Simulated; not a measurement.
# Al2HgS4, PBE: a self-consistent calculation at fixed positions

Program: an electronic-structure code (development build), plane waves with its own PAW datasets. The cell is strained, with displaced atoms. It was generated, and needn't be a real material.

## Input

Lengths are in Å, energies in eV and positions fractional. Keys for the starting density, mixing and convergence are left out.

```yaml
crystal:
  lattice:
    - [0.034525, 5.550201, -0.018837]
    - [5.648018, 0.034525, 0.030614]
    - [2.812655, 2.809971, -5.251652]
  atoms:
    - { symbol: Al, position: [0.481006, 0.490796, 0.021694] }
    - { symbol: Hg, position: [0.017085, 0.00309, 0.005696] }
    - { symbol: Al, position: [0.751805, 0.2468, 0.499416] }
    - { symbol: S, position: [0.425132, 0.396665, 0.743177] }
    - { symbol: S, position: [0.554666, 0.10714, 0.291955] }
    - { symbol: S, position: [0.896191, 0.886092, 0.680192] }
    - { symbol: S, position: [0.121673, 0.604023, 0.281085] }
kpoints:
  mp_grid: { grid: [4, 4, 4], shift: [0.5, 0.0, 0.0] }
magnetization:
  spin_polarized: false
scf:
  occupations: { method: fermi_dirac }
  lower_state_search: "off"
hamiltonian:
  pseudopotentials: { kind: paw }
  xc: pbe
basis:
  ecutwfc: 420
```

## Result

- Free energy: -18501.8212 eV per cell, -2643.1173 eV per atom (its zero depends on the PAW datasets)
- Energy extrapolated to zero smearing: -18501.8212 eV per cell
- Valence electrons: 50
- k-points at the start of the run: 32
- Spin: not polarised

Electrons near each atom are the smooth valence density's integral over a sphere (radii in Å: Al 1.40, Hg 1.40, S 1.32). The spheres may overlap, only waves up to 11 Å⁻¹ are summed, and the values aren't ionic charges.

| Atom | Electrons |
|---|---|
| Al 1 | 2.22 |
| Hg 2 | 18.53 |
| Al 3 | 2.33 |
| S 4 | 5.44 |
| S 5 | 5.30 |
| S 6 | 5.30 |
| S 7 | 5.41 |

Long-wave Fourier components of the smooth valence density, as its integral over the cell times exp(-iG·r), in electrons:

| h k l | d, Å | Re | Im |
|---|---|---|---|
| 0 0 1 | 5.257 | 12.5 | -0.94 |
| 0 1 0 | 4.998 | 14.9 | -1.77 |
| 0 1 1 | 4.953 | 13.4 | -0.66 |
| 1 0 1 | 4.922 | 11.9 | -4.49 |
| 1 0 0 | 4.894 | 13.5 | -1.34 |
| 1 1 1 | 3.983 | 15.0 | -0.82 |
| 1 -1 0 | 3.934 | 14.9 | -2.88 |
| 1 1 0 | 3.179 | 14.0 | 9.41 |
| 1 1 2 | 3.171 | 14.0 | -13.3 |
| 1 -1 1 | 3.169 | 14.0 | 9.47 |
| 1 -1 -1 | 3.131 | 13.8 | -11.1 |
| 0 1 -1 | 2.993 | 11.2 | 0.10 |
| 1 0 2 | 2.973 | 14.5 | -2.65 |
| 0 1 2 | 2.963 | 14.3 | -2.04 |

This state isn't known to be the ground state.
